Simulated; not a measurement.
# C2Bi2F2Ca2, PBE: a self-consistent calculation at fixed positions

Program: an electronic-structure code (development build), plane waves with its own PAW datasets. The cell is a known structure type with other elements put in, at an estimated volume. It was generated, and needn't be a real material.

## Input

Lengths are in Å, energies in eV and positions fractional. Keys for the starting density, mixing and convergence are left out.

```yaml
crystal:
  lattice:
    - [2.670512, 2.670512, 0.0]
    - [2.670512, -2.670512, 0.0]
    - [0.0, 0.0, -13.541889]
  atoms:
    - { symbol: C, position: [0.25, 0.25, 0.0] }
    - { symbol: C, position: [0.75, 0.75, 0.0] }
    - { symbol: Bi, position: [0.25, 0.75, 0.9051] }
    - { symbol: Bi, position: [0.75, 0.25, 0.0949] }
    - { symbol: F, position: [0.25, 0.25, 0.5] }
    - { symbol: F, position: [0.75, 0.75, 0.5] }
    - { symbol: Ca, position: [0.25, 0.75, 0.5994] }
    - { symbol: Ca, position: [0.75, 0.25, 0.4006] }
kpoints:
  mp_grid: { grid: [5, 5, 2], shift: [0.0, 0.0, 0.0] }
magnetization:
  spin_polarized: false
scf:
  occupations: { method: fermi_dirac }
  lower_state_search: "off"
hamiltonian:
  pseudopotentials: { kind: paw }
  xc: pbe
basis:
  ecutwfc: 420
```

## Result

- Free energy: -30543.1921 eV per cell, -3817.8990 eV per atom (its zero depends on the PAW datasets)
- Energy extrapolated to zero smearing: -30543.1026 eV per cell
- Valence electrons: 72
- k-points at the start of the run: 12
- Spin: not polarised

Electrons near each atom are the smooth valence density's integral over a sphere (radii in Å: C 1.06, Bi 1.40, F 0.96, Ca 1.40). The spheres may overlap, only waves up to 11 Å⁻¹ are summed, and the values aren't ionic charges.

| Atom | Electrons |
|---|---|
| C 1 | 3.69 |
| C 2 | 3.69 |
| Bi 3 | 13.04 |
| Bi 4 | 13.04 |
| F 5 | 6.74 |
| F 6 | 6.74 |
| Ca 7 | 8.44 |
| Ca 8 | 8.44 |

Long-wave Fourier components of the smooth valence density, as its integral over the cell times exp(-iG·r), in electrons:

| h k l | d, Å | Re | Im |
|---|---|---|---|
| 0 0 1 | 13.542 | 2.37 | 0.00 |
| 0 0 2 | 6.771 | 35.5 | 0.00 |
| 0 0 3 | 4.514 | -6.73 | 0.00 |
| 0 1 1 | 3.638 | -18.1 | 0.00 |
| 0 1 -1 | 3.638 | 18.1 | 0.00 |
| 1 0 1 | 3.638 | 18.1 | 0.00 |
| 1 0 -1 | 3.638 | -18.1 | 0.00 |
| 0 0 4 | 3.385 | -5.60 | 0.00 |
| 0 1 2 | 3.298 | -4.88 | 0.00 |
| 0 1 -2 | 3.298 | 4.88 | 0.00 |
| 1 0 2 | 3.298 | 4.88 | 0.00 |
| 1 0 -2 | 3.298 | -4.88 | 0.00 |
| 0 1 3 | 2.897 | -25.3 | 0.00 |
| 0 1 -3 | 2.897 | 25.3 | 0.00 |

This state isn't known to be the ground state.
